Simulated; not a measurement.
# SrMg2Se2Ge2, PBE: a self-consistent calculation at fixed positions

Program: an electronic-structure code (development build), plane waves with its own PAW datasets. The cell is a known structure type with other elements put in, then strained and with its atoms displaced. It was generated, and needn't be a real material.

## Input

Lengths are in Å, energies in eV and positions fractional. Keys for the starting density, mixing and convergence are left out.

```yaml
crystal:
  lattice:
    - [4.983812, 0.184045, -0.000108]
    - [-2.332518, 4.198804, 0.089679]
    - [-0.106463, -2.664815, 9.020728]
  atoms:
    - { symbol: Sr, position: [0.058156, 0.078472, 0.01852] }
    - { symbol: Mg, position: [0.847806, 0.716953, 0.629767] }
    - { symbol: Mg, position: [0.100745, 0.252583, 0.407465] }
    - { symbol: Se, position: [0.471246, 0.868813, 0.279014] }
    - { symbol: Se, position: [0.548007, 0.153249, 0.740575] }
    - { symbol: Ge, position: [0.762355, 0.513794, 0.248294] }
    - { symbol: Ge, position: [0.239477, 0.544163, 0.74922] }
kpoints:
  mp_grid: { grid: [4, 4, 2], shift: [0.5, 0.5, 0.0] }
magnetization:
  spin_polarized: false
scf:
  occupations: { method: fermi_dirac, width: 0.0373 }
  lower_state_search: "off"
hamiltonian:
  pseudopotentials: { kind: paw }
  xc: pbe
basis:
  ecutwfc: 420
```

## Result

- Free energy: -26921.6916 eV per cell, -3845.9559 eV per atom (its zero depends on the PAW datasets)
- Energy extrapolated to zero smearing: -26921.6814 eV per cell
- Valence electrons: 90
- k-points at the start of the run: 16
- Spin: not polarised

Electrons near each atom are the smooth valence density's integral over a sphere (radii in Å: Sr 1.40, Mg 1.40, Se 1.40, Ge 1.40). The spheres may overlap, only waves up to 11 Å⁻¹ are summed, and the values aren't ionic charges.

| Atom | Electrons |
|---|---|
| Sr 1 | 7.94 |
| Mg 2 | 8.78 |
| Mg 3 | 8.74 |
| Se 4 | 14.86 |
| Se 5 | 14.89 |
| Ge 6 | 12.67 |
| Ge 7 | 12.72 |

Long-wave Fourier components of the smooth valence density, as its integral over the cell times exp(-iG·r), in electrons:

| h k l | d, Å | Re | Im |
|---|---|---|---|
| 0 0 1 | 9.074 | -9.15 | 0.87 |
| 0 0 2 | 4.537 | -39.6 | 0.61 |
| 1 0 0 | 4.401 | -6.53 | 1.02 |
| 1 0 -1 | 4.201 | -8.57 | -1.56 |
| 0 1 -1 | 4.200 | -2.76 | -0.07 |
| 1 -1 0 | 4.134 | -8.10 | 0.59 |
| 0 1 0 | 4.133 | -2.34 | -0.20 |
| 1 -1 1 | 3.961 | 2.44 | -4.91 |
| 1 0 1 | 3.756 | 8.35 | -2.95 |
| 1 -1 -1 | 3.591 | -0.90 | 1.26 |
| 0 1 -2 | 3.555 | 1.48 | -11.0 |
| 0 1 1 | 3.436 | 10.4 | -4.72 |
| 1 0 -2 | 3.410 | 16.4 | -2.70 |
| 1 -1 2 | 3.274 | 13.0 | 0.06 |

This state isn't known to be the ground state.
